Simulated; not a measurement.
# La4Sn10, r2SCAN: a self-consistent calculation at fixed positions

Program: an electronic-structure code (development build), plane waves with its own PAW datasets. The cell matches entry 1563209 of the Crystallography Open Database, at 1.011 times its volume per atom.

## Input

Lengths are in Å, energies in eV and positions fractional. Keys for the starting density, mixing and convergence are left out.

```yaml
crystal:
  lattice:
    - [4.63746, 0.0, 0.0]
    - [2.31873, -17.963758, 0.0]
    - [0.0, 0.0, -4.704698]
  atoms:
    - { symbol: La, position: [0.4322, 0.1356, 0.0] }
    - { symbol: La, position: [0.5678, 0.8644, 0.0] }
    - { symbol: La, position: [0.2975, 0.405, 0.0] }
    - { symbol: La, position: [0.7025, 0.595, 0.0] }
    - { symbol: Sn, position: [0.0, 0.0, 0.0] }
    - { symbol: Sn, position: [0.5, 0.0, 0.5] }
    - { symbol: Sn, position: [0.1368, 0.7264, 0.0] }
    - { symbol: Sn, position: [0.8632, 0.2736, 0.0] }
    - { symbol: Sn, position: [0.3617, 0.2766, 0.5] }
    - { symbol: Sn, position: [0.6383, 0.7234, 0.5] }
    - { symbol: Sn, position: [0.0713, 0.8574, 0.5] }
    - { symbol: Sn, position: [0.9287, 0.1426, 0.5] }
    - { symbol: Sn, position: [0.2224, 0.5552, 0.5] }
    - { symbol: Sn, position: [0.7776, 0.4448, 0.5] }
kpoints:
  mp_grid: { grid: [4, 1, 4], shift: [0.0, 0.5, 0.0] }
magnetization:
  spin_polarized: false
scf:
  occupations: { method: fermi_dirac }
  lower_state_search: "off"
hamiltonian:
  pseudopotentials: { kind: paw }
  xc: r2scan
basis:
  ecutwfc: 500
```

## Result

- Free energy: -85454.0727 eV per cell, -6103.8623 eV per atom (its zero depends on the PAW datasets)
- Energy extrapolated to zero smearing: -85453.9590 eV per cell
- Valence electrons: 184
- k-points at the start of the run: 9
- Spin: not polarised

Electrons near each atom are the smooth valence density's integral over a sphere (radii in Å: La 1.40, Sn 1.40). The spheres may overlap, only waves up to 11 Å⁻¹ are summed, and the values aren't ionic charges.

| Atom | Electrons |
|---|---|
| La 1 | 8.25 |
| La 2 | 8.25 |
| La 3 | 8.21 |
| La 4 | 8.21 |
| Sn 5 | 12.23 |
| Sn 6 | 12.21 |
| Sn 7 | 12.23 |
| Sn 8 | 12.23 |
| Sn 9 | 12.22 |
| Sn 10 | 12.22 |
| Sn 11 | 12.22 |
| Sn 12 | 12.22 |
| Sn 13 | 12.27 |
| Sn 14 | 12.27 |

Long-wave Fourier components of the smooth valence density, as its integral over the cell times exp(-iG·r), in electrons:

| h k l | d, Å | Re | Im |
|---|---|---|---|
| 0 1 0 | 17.964 | 6.57 | 0.00 |
| 0 2 0 | 8.982 | -4.59 | 0.00 |
| 0 3 0 | 5.988 | 2.04 | 0.00 |
| 0 0 1 | 4.705 | -15.8 | 0.00 |
| 1 0 0 | 4.599 | 6.92 | 0.00 |
| 1 1 0 | 4.599 | 6.95 | 0.00 |
| 0 1 1 | 4.551 | 4.99 | 0.00 |
| 0 1 -1 | 4.551 | 4.99 | 0.00 |
| 0 4 0 | 4.491 | 17.7 | 0.00 |
| 1 2 0 | 4.324 | 0.84 | 0.00 |
| 1 -1 0 | 4.324 | 0.84 | 0.00 |
| 0 2 1 | 4.168 | -8.70 | 0.00 |
| 0 2 -1 | 4.168 | -8.70 | 0.00 |
| 1 3 0 | 3.896 | -3.24 | 0.00 |

This state isn't known to be the ground state.
